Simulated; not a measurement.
# O6Cl2Ir2Sr4, a composed functional: a self-consistent calculation at fixed positions

Program: an electronic-structure code (development build), plane waves with its own PAW datasets. The cell is a known structure type with other elements put in, then strained and with its atoms displaced. It was generated, and needn't be a real material.

## Input

Lengths are in Å, energies in eV and positions fractional. Keys for the starting density, mixing and convergence are left out.

```yaml
crystal:
  lattice:
    - [3.814183, -0.075649, -0.094717]
    - [-0.075649, 3.730132, 0.061218]
    - [-0.365102, 0.235977, 15.203078]
  atoms:
    - { symbol: O, position: [0.753638, 0.246161, 0.210904] }
    - { symbol: O, position: [0.278921, 0.748018, 0.219416] }
    - { symbol: O, position: [0.249255, 0.720011, 0.774238] }
    - { symbol: O, position: [0.730005, 0.232341, 0.772365] }
    - { symbol: Cl, position: [0.75206, 0.797715, 0.423373] }
    - { symbol: Cl, position: [0.281765, 0.254155, 0.597391] }
    - { symbol: Ir, position: [0.766727, 0.722605, 0.20315] }
    - { symbol: Ir, position: [0.280473, 0.242386, 0.800124] }
    - { symbol: Sr, position: [0.208194, 0.251953, 0.324601] }
    - { symbol: Sr, position: [0.765069, 0.730729, 0.664579] }
    - { symbol: O, position: [0.756019, 0.757663, 0.076322] }
    - { symbol: O, position: [0.261584, 0.25962, 0.930707] }
    - { symbol: Sr, position: [0.201957, 0.248552, 0.096159] }
    - { symbol: Sr, position: [0.735777, 0.754401, 0.914992] }
kpoints:
  mp_grid: { grid: [5, 5, 2], shift: [0.5, 0.5, 0.0] }
magnetization:
  spin_polarized: false
scf:
  occupations: { method: fermi_dirac }
  lower_state_search: "off"
hamiltonian:
  pseudopotentials: { kind: paw }
  xc: { exchange: { b88: 0.82, pbe: 0.18 }, correlation: lyp }
basis:
  ecutwfc: 420
```

## Result

- Free energy: -43714.3977 eV per cell, -3122.4570 eV per atom (its zero depends on the PAW datasets)
- Energy extrapolated to zero smearing: -43714.3127 eV per cell
- Valence electrons: 124
- k-points at the start of the run: 26
- Spin: not polarised

Electrons near each atom are the smooth valence density's integral over a sphere (radii in Å: O 0.95, Cl 1.28, Ir 1.40, Sr 1.40). The spheres may overlap, only waves up to 11 Å⁻¹ are summed, and the values aren't ionic charges.

| Atom | Electrons |
|---|---|
| O 1 | 6.00 |
| O 2 | 5.90 |
| O 3 | 5.91 |
| O 4 | 5.90 |
| Cl 5 | 6.25 |
| Cl 6 | 6.33 |
| Ir 7 | 17.27 |
| Ir 8 | 17.07 |
| Sr 9 | 8.19 |
| Sr 10 | 8.20 |
| O 11 | 5.74 |
| O 12 | 5.68 |
| Sr 13 | 8.20 |
| Sr 14 | 8.14 |

Long-wave Fourier components of the smooth valence density, as its integral over the cell times exp(-iG·r), in electrons:

| h k l | d, Å | Re | Im |
|---|---|---|---|
| 0 0 1 | 15.184 | 20.2 | -0.30 |
| 0 0 2 | 7.592 | -35.9 | -3.22 |
| 0 0 3 | 5.061 | -17.8 | 0.76 |
| 1 0 0 | 3.809 | -0.09 | 0.74 |
| 0 0 4 | 3.796 | 2.85 | 3.78 |
| 1 0 -1 | 3.737 | -15.2 | 5.61 |
| 0 1 0 | 3.727 | -1.10 | -0.38 |
| 1 0 1 | 3.653 | 15.0 | -6.46 |
| 0 1 1 | 3.645 | 13.8 | -0.26 |
| 0 1 -1 | 3.594 | -15.8 | -1.41 |
| 1 0 -2 | 3.471 | -12.1 | 4.38 |
| 0 1 2 | 3.386 | 14.1 | 4.02 |
| 1 0 2 | 3.341 | 13.6 | -0.96 |
| 0 1 -2 | 3.306 | -9.15 | -1.04 |

This state isn't known to be the ground state.
